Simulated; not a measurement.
# Ca2Ni2Ge2H2, r2SCAN +U: a self-consistent calculation at fixed positions

Program: an electronic-structure code (development build), plane waves with its own PAW datasets. The cell is strained, with displaced atoms. It was generated, and needn't be a real material.

## Input

Lengths are in Å, energies in eV and positions fractional. Keys for the starting density, mixing and convergence are left out.

```yaml
crystal:
  lattice:
    - [4.108777, -0.016767, -0.065125]
    - [-0.016767, 4.134362, -0.007178]
    - [-0.126352, -0.013926, 8.051068]
  atoms:
    - { symbol: Ca, position: [0.238609, 0.233068, 0.146084] }
    - { symbol: Ca, position: [0.755629, 0.753523, 0.86324] }
    - { symbol: Ni, position: [0.723867, 0.248335, 0.49685] }
    - { symbol: Ni, position: [0.237378, 0.746676, 0.494917] }
    - { symbol: Ge, position: [0.26352, 0.229042, 0.656751] }
    - { symbol: Ge, position: [0.75798, 0.74824, 0.350758] }
    - { symbol: H, position: [0.779682, 0.206208, 0.004758] }
    - { symbol: H, position: [0.232674, 0.73121, 0.002143] }
kpoints:
  mp_grid: { grid: [5, 4, 3], shift: [0.0, 0.0, 0.0] }
magnetization:
  spin_polarized: true
  magnetic_field: 68.61
scf:
  occupations: { method: fermi_dirac }
hamiltonian:
  pseudopotentials: { kind: paw }
  xc: r2scan
  hubbard:
    projectors: all-electron-ortho-atomic
    sites: [{ species: Ni, l: d, u_eff: 2.74 }]
total_charge: -1
basis:
  ecutwfc: 500
```

## Result

- Free energy: -23964.1766 eV per cell, -2995.5221 eV per atom (its zero depends on the PAW datasets)
- Energy extrapolated to zero smearing: -23964.1230 eV per cell
- Valence electrons: 87
- k-points at the start of the run: 31
- Spin: collinear, with every site's spin moment under 0.01 μB

Electrons near each atom are the smooth valence density's integral over a sphere (radii in Å: Ca 1.40, Ni 1.38, Ge 1.40, H 0.66). The spheres may overlap, only waves up to 11 Å⁻¹ are summed, and the values aren't ionic charges.

| Atom | Electrons |
|---|---|
| Ca 1 | 8.43 |
| Ca 2 | 8.44 |
| Ni 3 | 17.80 |
| Ni 4 | 17.83 |
| Ge 5 | 13.10 |
| Ge 6 | 13.19 |
| H 7 | 0.68 |
| H 8 | 0.68 |

Long-wave Fourier components of the smooth valence density, as its integral over the cell times exp(-iG·r), in electrons:

| h k l | d, Å | Re | Im |
|---|---|---|---|
| 0 0 1 | 8.048 | -36.4 | -0.91 |
| 0 1 0 | 4.134 | 2.26 | 0.15 |
| 1 0 0 | 4.107 | -0.66 | -0.13 |
| 0 0 2 | 4.024 | 21.8 | 2.05 |
| 1 0 -1 | 3.706 | -5.26 | 1.39 |
| 0 1 -1 | 3.683 | -7.63 | -0.96 |
| 0 1 1 | 3.672 | 7.85 | 0.71 |
| 1 0 1 | 3.612 | 9.53 | -1.36 |
| 1 -1 0 | 2.926 | 1.40 | -5.43 |
| 1 0 -2 | 2.921 | 27.2 | 0.34 |
| 1 1 0 | 2.902 | -1.51 | 3.24 |
| 0 1 -2 | 2.889 | 27.9 | 3.12 |
| 0 1 2 | 2.878 | -29.1 | -0.27 |
| 1 0 2 | 2.830 | -28.2 | 2.27 |

This state isn't known to be the ground state.
